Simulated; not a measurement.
# NaS6, a composed functional: a self-consistent calculation at fixed positions

Program: an electronic-structure code (development build), plane waves with its own PAW datasets. The system is an isolated atom, molecule or cluster in a periodic box.

## Input

Lengths are in Å, energies in eV and positions fractional. Keys for the starting density, mixing and convergence are left out.

```yaml
crystal:
  lattice:
    - [11.783119, 0.0, 0.0]
    - [0.0, 11.783119, 0.0]
    - [0.0, 0.0, 11.783119]
  atoms:
    - { symbol: Na, position: [0.5, 0.5, 0.5], spin: -0.96 }
    - { symbol: S, position: [0.685667966, 0.5, 0.5], spin: 0.6 }
    - { symbol: S, position: [0.5, 0.685667966, 0.5], spin: 0.6 }
    - { symbol: S, position: [0.314332034, 0.5, 0.5], spin: 0.6 }
    - { symbol: S, position: [0.5, 0.314332034, 0.5], spin: 0.6 }
    - { symbol: S, position: [0.5, 0.5, 0.685667966], spin: 0.6 }
    - { symbol: S, position: [0.5, 0.5, 0.314332034], spin: 0.6 }
kpoints:
  mp_grid: { grid: [1, 1, 1], shift: [0.0, 0.0, 0.0] }
magnetization:
  spin_polarized: true
scf:
  occupations: { method: gaussian, width: 0.0598 }
  lower_state_search: "off"
hamiltonian:
  pseudopotentials: { kind: paw }
  xc: { exchange: r2scan, correlation: pbe }
basis:
  ecutwfc: 500
```

## Result

- Free energy: -6908.5928 eV per cell, -986.9418 eV per atom (its zero depends on the PAW datasets)
- Valence electrons: 45
- Spin: collinear
- Total spin moment of the cell: about 11.0 μB

Electrons near each atom are the smooth valence density's integral over a sphere (radii in Å: Na 1.40, S 1.32). The spheres may overlap, only waves up to 11 Å⁻¹ are summed, and the values aren't ionic charges. The spin moments are the program's own, from other spheres that don't overlap.

| Atom | Electrons | Spin moment, μB |
|---|---|---|
| Na 1 | 9.99 | 0.05 |
| S 2 | 4.88 | 1.05 |
| S 3 | 4.88 | 1.05 |
| S 4 | 4.88 | 1.05 |
| S 5 | 4.88 | 1.05 |
| S 6 | 4.88 | 1.05 |
| S 7 | 4.88 | 1.05 |

Long-wave Fourier components of the smooth valence density, as its integral over the cell times exp(-iG·r), in electrons:

| h k l | d, Å | Re | Im |
|---|---|---|---|
| 0 0 1 | 11.783 | -35.9 | 0.00 |
| 0 1 0 | 11.783 | -35.9 | 0.00 |
| 1 0 0 | 11.783 | -35.9 | 0.00 |
| 0 1 1 | 8.332 | 27.7 | 0.00 |
| 0 1 -1 | 8.332 | 27.7 | 0.00 |
| 1 0 1 | 8.332 | 27.7 | 0.00 |
| 1 0 -1 | 8.332 | 27.7 | 0.00 |
| 1 1 0 | 8.332 | 27.7 | 0.00 |
| 1 -1 0 | 8.332 | 27.7 | 0.00 |
| 1 1 1 | 6.803 | -20.3 | 0.00 |
| 1 1 -1 | 6.803 | -20.3 | 0.00 |
| 1 -1 1 | 6.803 | -20.3 | 0.00 |
| 1 -1 -1 | 6.803 | -20.3 | 0.00 |
| 0 0 2 | 5.892 | 20.6 | 0.00 |

This state isn't known to be the ground state.
